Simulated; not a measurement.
# Ag2K2Te2, a composed functional: a self-consistent calculation at fixed positions

Program: an electronic-structure code (development build), plane waves with its own PAW datasets. The cell is a known structure type with other elements put in, at an estimated volume. It was generated, and needn't be a real material.

## Input

Lengths are in Å, energies in eV and positions fractional. Keys for the starting density, mixing and convergence are left out.

```yaml
crystal:
  lattice:
    - [2.273432, 3.937696, 0.0]
    - [-2.273432, 3.937696, 0.0]
    - [0.0, 0.0, 10.143786]
  atoms:
    - { symbol: Ag, position: [0.3333, 0.3334, 0.75] }
    - { symbol: Ag, position: [0.6666, 0.6667, 0.25] }
    - { symbol: K, position: [0.0, 0.0, 0.0] }
    - { symbol: K, position: [0.0, 0.0, 0.5] }
    - { symbol: Te, position: [0.3333, 0.3334, 0.25] }
    - { symbol: Te, position: [0.6666, 0.6667, 0.75] }
kpoints:
  mp_grid: { grid: [3, 3, 1], shift: [0, 0, 0] }
magnetization:
  spin_polarized: false
scf:
  occupations: { method: fermi_dirac }
hamiltonian:
  pseudopotentials: { kind: paw }
  xc:
    exchange: pbe
    correlation: pbe
    exx: { coeff: 0.285, omega: 0.261 }
basis:
  ecutwfc: 420
```

## Result

The hybrid ran on the mesh above. Its free energy and density were then corrected to a 5×5×2 mesh, by adding the change that a PBE run showed between the two meshes.

- Free energy: -32240.2324 eV per cell, -5373.3721 eV per atom (its zero depends on the PAW datasets)
- Valence electrons: 88
- k-points at the start of the run: 4
- Spin: not polarised

Electrons near each atom are the smooth valence density's integral over a sphere (radii in Å: Ag 1.40, K 1.40, Te 1.40). The spheres may overlap, only waves up to 11 Å⁻¹ are summed, and the values aren't ionic charges.

| Atom | Electrons |
|---|---|
| Ag 1 | 18.24 |
| Ag 2 | 18.24 |
| K 3 | 7.84 |
| K 4 | 7.84 |
| Te 5 | 14.30 |
| Te 6 | 14.30 |

Long-wave Fourier components of the smooth valence density, as the integral over the cell of the density times exp(-iG·r), in electrons:

| h k l | d, Å | Re | Im |
|---|---|---|---|
| 0 0 2 | 5.072 | -44.8 | 0.00 |
| 0 1 0 | 3.938 | -14.0 | 0.01 |
| 1 0 0 | 3.938 | -14.0 | -0.01 |
| 1 1 0 | 3.938 | -14.0 | 0.00 |
| 0 1 1 | 3.671 | 5.68 | 0.00 |
| 0 1 -1 | 3.671 | -5.68 | 0.00 |
| 1 0 1 | 3.671 | 5.68 | 0.00 |
| 1 0 -1 | 3.671 | -5.68 | 0.00 |
| 1 1 1 | 3.671 | -5.68 | 0.00 |
| 1 1 -1 | 3.671 | 5.68 | 0.00 |
| 0 1 2 | 3.110 | 33.1 | -0.01 |
| 0 1 -2 | 3.110 | 33.1 | -0.01 |
| 1 0 2 | 3.110 | 33.1 | 0.01 |
| 1 0 -2 | 3.110 | 33.1 | 0.01 |

This state isn't known to be the ground state.
